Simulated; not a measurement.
# Pd9B2Tl2TbSi, PBE: a self-consistent calculation at fixed positions

Program: an electronic-structure code (development build), plane waves with its own PAW datasets. The cell is a stack of two films. It was generated, and needn't be a real material.

## Input

Lengths are in Å, energies in eV and positions fractional. Keys for the starting density, mixing and convergence are left out.

```yaml
crystal:
  lattice:
    - [4.214582, -0.101758, -0.0718]
    - [-0.114726, 4.61061, 0.025068]
    - [-0.223882, 0.06933, 13.06494]
  atoms:
    - { symbol: Pd, position: [0.538648, 0.195188, 0.234058] }
    - { symbol: Pd, position: [0.522187, 0.178434, 0.554878] }
    - { symbol: Pd, position: [0.0286, 0.195584, 0.08019] }
    - { symbol: Pd, position: [0.992486, 0.199934, 0.380942] }
    - { symbol: B, position: [0.54511, 0.359264, 0.076431] }
    - { symbol: B, position: [0.485858, 0.364806, 0.394981] }
    - { symbol: Tl, position: [0.026912, 0.706566, 0.235278] }
    - { symbol: Tl, position: [0.034386, 0.691186, 0.553014] }
    - { symbol: Pd, position: [0.532574, 0.79115, 0.087299] }
    - { symbol: Pd, position: [0.512469, 0.783339, 0.395094] }
    - { symbol: Tb, position: [0.611732, 0.94829, 0.904617] }
    - { symbol: Si, position: [0.102995, 0.459143, 0.74038] }
    - { symbol: Pd, position: [0.130367, 0.918126, 0.745302] }
    - { symbol: Pd, position: [0.088661, 0.433507, 0.909213] }
    - { symbol: Pd, position: [0.619173, 0.443278, 0.739978] }
kpoints:
  mp_grid: { grid: [4, 4, 2], shift: [0.0, 0.5, 0.0] }
magnetization:
  spin_polarized: false
scf:
  occupations: { method: fermi_dirac }
  lower_state_search: "off"
hamiltonian:
  pseudopotentials: { kind: paw }
  xc: pbe
basis:
  ecutwfc: 420
```

## Result

- Free energy: -96530.9122 eV per cell, -6435.3941 eV per atom (its zero depends on the PAW datasets)
- Energy extrapolated to zero smearing: -96530.3784 eV per cell
- Valence electrons: 217
- k-points at the start of the run: 16
- Spin: not polarised

Electrons near each atom are the smooth valence density's integral over a sphere (radii in Å: Pd 1.40, B 1.15, Tl 1.40, Tb 1.40, Si 1.40). The spheres may overlap, only waves up to 11 Å⁻¹ are summed, and the values aren't ionic charges.

| Atom | Electrons |
|---|---|
| Pd 1 | 17.41 |
| Pd 2 | 17.17 |
| Pd 3 | 17.44 |
| Pd 4 | 17.34 |
| B 5 | 2.81 |
| B 6 | 2.93 |
| Tl 7 | 11.28 |
| Tl 8 | 11.30 |
| Pd 9 | 17.54 |
| Pd 10 | 17.46 |
| Tb 11 | 16.96 |
| Si 12 | 5.01 |
| Pd 13 | 17.54 |
| Pd 14 | 17.45 |
| Pd 15 | 17.74 |

Long-wave Fourier components of the smooth valence density, as its integral over the cell times exp(-iG·r), in electrons:

| h k l | d, Å | Re | Im |
|---|---|---|---|
| 0 0 1 | 13.059 | 6.56 | -4.64 |
| 0 0 2 | 6.529 | -4.68 | 8.56 |
| 0 1 0 | 4.606 | 16.3 | -11.1 |
| 0 1 1 | 4.357 | -5.62 | -10.2 |
| 0 0 3 | 4.353 | -4.62 | -16.5 |
| 0 1 -1 | 4.331 | 5.68 | 12.7 |
| 1 0 0 | 4.209 | -11.6 | 4.20 |
| 1 0 -1 | 4.046 | 2.62 | -4.99 |
| 1 0 1 | 3.967 | 10.8 | 6.33 |
| 0 1 2 | 3.781 | 3.91 | -1.43 |
| 0 1 -2 | 3.747 | 8.09 | 0.22 |
| 1 0 -2 | 3.593 | -0.18 | -5.78 |
| 1 0 2 | 3.484 | -2.68 | 6.99 |
| 0 0 4 | 3.265 | -6.36 | -3.50 |

This state isn't known to be the ground state.
